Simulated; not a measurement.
# CH3, a composed functional: a self-consistent calculation at fixed positions

Program: an electronic-structure code (development build), plane waves with its own PAW datasets. The system is an isolated atom, molecule or cluster in a periodic box.

## Input

Lengths are in Å, energies in eV and positions fractional. Keys for the starting density, mixing and convergence are left out.

```yaml
crystal:
  lattice:
    - [9.918486, 0.0, 0.0]
    - [0.0, 9.882308, 0.0]
    - [0.0, 0.0, 9.962828]
  atoms:
    - { symbol: C, position: [0.512468602, 0.50246988, 0.508289301], spin: 1.0 }
    - { symbol: H, position: [0.56019772, 0.451940883, 0.428151049] }
    - { symbol: H, position: [0.43980228, 0.56987899, 0.466385255] }
    - { symbol: H, position: [0.45847743, 0.43012101, 0.571848951] }
kpoints:
  mp_grid: { grid: [1, 1, 1], shift: [0, 0, 0] }
magnetization:
  spin_polarized: true
scf:
  occupations: { method: fermi_dirac }
hamiltonian:
  pseudopotentials: { kind: paw }
  xc: { exchange: pbe, correlation: pbe, exx: { coeff: 0.177 } }
basis:
  ecutwfc: 420
```

## Result

- Free energy: -297.1415 eV per cell, -74.2854 eV per atom (its zero depends on the PAW datasets)
- Valence electrons: 7
- k-points at the start of the run: 1
- Spin: collinear
- Total spin moment of the cell: about 1.0 μB

Electrons near each atom are the smooth valence density's integral over a sphere (radii in Å: C 1.06, H 0.66). The spheres may overlap, only waves up to 11 Å⁻¹ are summed, and the values aren't ionic charges. The spin moments are the program's own, from other spheres that don't overlap.

| Atom | Electrons | Spin moment, μB |
|---|---|---|
| C 1 | 4.24 | 0.17 |
| H 2 | 0.92 | 0.00 |
| H 3 | 0.90 | 0.00 |
| H 4 | 0.86 | 0.00 |

Long-wave Fourier components of the smooth valence density, as its integral over the cell times exp(-iG·r), in electrons:

| h k l | d, Å | Re | Im |
|---|---|---|---|
| 0 0 1 | 9.963 | -6.47 | 0.04 |
| 1 0 0 | 9.918 | -6.50 | 0.10 |
| 0 1 0 | 9.882 | -6.46 | -0.19 |
| 1 0 1 | 7.029 | 6.16 | -0.14 |
| 1 0 -1 | 7.029 | 5.87 | -0.03 |
| 0 1 1 | 7.016 | 6.09 | 0.11 |
| 0 1 -1 | 7.016 | 5.86 | 0.17 |
| 1 1 0 | 7.001 | 6.13 | 0.07 |
| 1 -1 0 | 7.001 | 5.88 | -0.30 |
| 1 1 1 | 5.728 | -5.92 | -0.08 |
| 1 1 -1 | 5.728 | -5.44 | 0.02 |
| 1 -1 1 | 5.728 | -5.47 | 0.37 |
| 1 -1 -1 | 5.728 | -5.42 | 0.10 |
| 0 0 2 | 4.981 | 5.12 | -0.03 |

This state isn't known to be the ground state.
